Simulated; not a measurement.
# Cu2Sc2O4, r2SCAN: a self-consistent calculation at fixed positions

Program: an electronic-structure code (development build), plane waves with its own PAW datasets. The cell matches entry 4000166 of the Crystallography Open Database, at 0.988 times its volume per atom.

## Input

Lengths are in Å, energies in eV and positions fractional. Keys for the starting density, mixing and convergence are left out.

```yaml
crystal:
  lattice:
    - [3.22238663, 0.0, 0.0]
    - [-1.61119332, 2.79067028, 0.0]
    - [0.0, 0.0, 11.37599978]
  atoms:
    - { symbol: Cu, position: [0.3333, 0.6667, 0.25] }
    - { symbol: Cu, position: [0.6666, 0.3333, 0.75] }
    - { symbol: Sc, position: [0.0, 0.0, 0.0] }
    - { symbol: Sc, position: [0.0, 0.0, 0.5] }
    - { symbol: O, position: [0.3333, 0.6667, 0.08984] }
    - { symbol: O, position: [0.6666, 0.3333, 0.58984] }
    - { symbol: O, position: [0.3333, 0.6667, 0.41016] }
    - { symbol: O, position: [0.6667, 0.3334, 0.91016] }
kpoints:
  mp_grid: { grid: [6, 6, 2], shift: [0.0, 0.0, 0.5] }
magnetization:
  spin_polarized: false
scf:
  occupations: { method: cold, width: 0.021 }
hamiltonian:
  pseudopotentials: { kind: paw }
  xc: r2scan
basis:
  ecutwfc: 500
```

## Result

- Free energy: -19828.3609 eV per cell, -2478.5451 eV per atom (its zero depends on the PAW datasets)
- Energy extrapolated to zero smearing: -19828.3609 eV per cell
- Valence electrons: 84
- k-points at the start of the run: 36
- Spin: not polarised

Electrons near each atom are the smooth valence density's integral over a sphere (radii in Å: Cu 1.40, Sc 1.40, O 0.95). The spheres may overlap, only waves up to 11 Å⁻¹ are summed, and the values aren't ionic charges.

| Atom | Electrons |
|---|---|
| Cu 1 | 19.05 |
| Cu 2 | 19.05 |
| Sc 3 | 9.90 |
| Sc 4 | 9.90 |
| O 5 | 5.82 |
| O 6 | 5.82 |
| O 7 | 5.82 |
| O 8 | 5.82 |

Long-wave Fourier components of the smooth valence density, as its integral over the cell times exp(-iG·r), in electrons:

| h k l | d, Å | Re | Im |
|---|---|---|---|
| 0 0 2 | 5.688 | -7.24 | 0.00 |
| 0 0 4 | 2.844 | 29.5 | 0.00 |
| 0 1 0 | 2.791 | -10.9 | 0.00 |
| 1 -1 0 | 2.791 | -11.0 | -0.01 |
| 1 0 0 | 2.791 | -10.9 | -0.01 |
| 0 1 1 | 2.710 | 31.8 | 0.00 |
| 0 1 -1 | 2.710 | -31.8 | 0.00 |
| 1 -1 1 | 2.710 | 31.8 | 0.01 |
| 1 -1 -1 | 2.710 | -31.8 | -0.01 |
| 1 0 1 | 2.710 | -31.8 | -0.01 |
| 1 0 -1 | 2.710 | 31.8 | 0.01 |
| 0 1 2 | 2.505 | 20.5 | 0.00 |
| 0 1 -2 | 2.505 | 20.5 | 0.00 |
| 1 -1 2 | 2.505 | 20.5 | 0.00 |

This state isn't known to be the ground state.
